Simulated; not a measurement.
# Ge2, PBE: a self-consistent calculation at fixed positions

Program: an electronic-structure code (development build), plane waves with its own PAW datasets. The cell is strained, with displaced atoms. It was generated, and needn't be a real material.

## Input

Lengths are in Å, energies in eV and positions fractional. Keys for the starting density, mixing and convergence are left out.

```yaml
crystal:
  lattice:
    - [-0.05392, 2.82212, 2.805435]
    - [2.765191, -0.023952, 2.775466]
    - [2.793134, 2.820094, -0.051894]
  atoms:
    - { symbol: Ge, position: [0.040201, 0.905837, 0.013973] }
    - { symbol: Ge, position: [0.257659, 0.268347, 0.225775] }
kpoints:
  mp_grid: { grid: [6, 6, 6], shift: [0.5, 0.0, 0.0] }
magnetization:
  spin_polarized: false
scf:
  occupations: { method: fermi_dirac }
  lower_state_search: "off"
hamiltonian:
  pseudopotentials: { kind: paw }
  xc: pbe
basis:
  ecutwfc: 420
```

## Result

- Free energy: -8588.7862 eV per cell, -4294.3931 eV per atom (its zero depends on the PAW datasets)
- Energy extrapolated to zero smearing: -8588.7806 eV per cell
- Valence electrons: 28
- k-points at the start of the run: 108
- Spin: not polarised

Electrons near each atom are the smooth valence density's integral over a sphere (radii in Å: Ge 1.40). The spheres may overlap, only waves up to 11 Å⁻¹ are summed, and the values aren't ionic charges.

| Atom | Electrons |
|---|---|
| Ge 1 | 13.22 |
| Ge 2 | 13.22 |

Long-wave Fourier components of the smooth valence density, as its integral over the cell times exp(-iG·r), in electrons:

| h k l | d, Å | Re | Im |
|---|---|---|---|
| 1 0 0 | 3.288 | 9.36 | -12.7 |
| 0 0 1 | 3.284 | 11.7 | -10.9 |
| 0 1 0 | 3.241 | 7.28 | -4.43 |
| 1 1 1 | 3.204 | 9.83 | 12.5 |
| 1 0 1 | 2.833 | -0.48 | -4.09 |
| 1 1 0 | 2.815 | -0.41 | 4.60 |
| 0 1 1 | 2.805 | -1.15 | 4.13 |
| 1 0 -1 | 2.017 | 14.5 | -2.67 |
| 0 1 -1 | 2.005 | 12.6 | 2.64 |
| 1 -1 0 | 2.003 | 12.0 | -4.93 |
| 2 1 1 | 1.989 | 14.5 | -0.44 |
| 1 1 2 | 1.984 | 14.3 | 2.20 |
| 1 2 1 | 1.959 | 11.8 | 4.41 |
| 1 1 -1 | 1.714 | 3.74 | -3.35 |

This state isn't known to be the ground state.
